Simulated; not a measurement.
# SbRhMn, PBE0: a self-consistent calculation at fixed positions

Program: an electronic-structure code (development build), plane waves with its own PAW datasets. The cell matches entry 1538780 of the Crystallography Open Database, at 1.031 times its volume per atom.

## Input

Lengths are in Å, energies in eV and positions fractional. Keys for the starting density, mixing and convergence are left out.

```yaml
crystal:
  lattice:
    - [0.0, 3.10413, 3.10413]
    - [3.10413, 0.0, 3.10413]
    - [3.10413, 3.10413, 0.0]
  atoms:
    - { symbol: Sb, position: [0.0, 0.0, 0.0] }
    - { symbol: Rh, position: [0.25, 0.25, 0.25], spin: 0.7 }
    - { symbol: Mn, position: [0.5, 0.5, 0.5], spin: -3.15 }
  symmetry: { detect: false, time_reversal: true }
kpoints:
  mp_grid: { grid: [3, 3, 3], shift: [0, 0, 0] }
magnetization:
  spin_polarized: true
scf:
  occupations: { method: fermi_dirac }
hamiltonian:
  pseudopotentials: { kind: paw }
  xc: pbe0
basis:
  ecutwfc: 420
```

## Result

The hybrid ran on the mesh above. Its free energy and density were then corrected to a 5×5×5 mesh, by adding the change that a PBE run showed between the two meshes.

- Free energy: -16792.0435 eV per cell, -5597.3478 eV per atom (its zero depends on the PAW datasets)
- Valence electrons: 47
- k-points at the start of the run: 14
- Spin: collinear
- Total spin moment of the cell: about -4.4 μB

Electrons near each atom are the smooth valence density's integral over a sphere (radii in Å: Sb 1.40, Rh 1.40, Mn 1.40). The spheres may overlap, only waves up to 11 Å⁻¹ are summed, and the values aren't ionic charges. The spin moments are the program's own, from other spheres that don't overlap.

| Atom | Electrons | Spin moment, μB |
|---|---|---|
| Sb 1 | 13.17 | 0.07 |
| Rh 2 | 16.50 | -0.11 |
| Mn 3 | 13.99 | -4.34 |

Long-wave Fourier components of the smooth valence density, as its integral over the cell times exp(-iG·r), in electrons:

| h k l | d, Å | Re | Im |
|---|---|---|---|
| 0 1 0 | 3.584 | -1.22 | -12.3 |
| 1 0 0 | 3.584 | -1.22 | -12.3 |
| 0 0 1 | 3.584 | -1.22 | -12.3 |
| 1 1 1 | 3.584 | -1.22 | 12.3 |
| 0 1 1 | 3.104 | 8.49 | 0.00 |
| 1 0 1 | 3.104 | 8.49 | 0.00 |
| 1 1 0 | 3.104 | 8.51 | 0.00 |
| 0 1 -1 | 2.195 | 22.3 | 0.00 |
| 1 0 -1 | 2.195 | 22.3 | 0.00 |
| 1 -1 0 | 2.195 | 22.3 | 0.00 |
| 1 1 2 | 2.195 | 22.3 | 0.00 |
| 1 2 1 | 2.195 | 22.3 | 0.00 |
| 2 1 1 | 2.195 | 22.3 | 0.00 |
| 1 -1 1 | 1.872 | -1.68 | -5.91 |

This state isn't known to be the ground state.
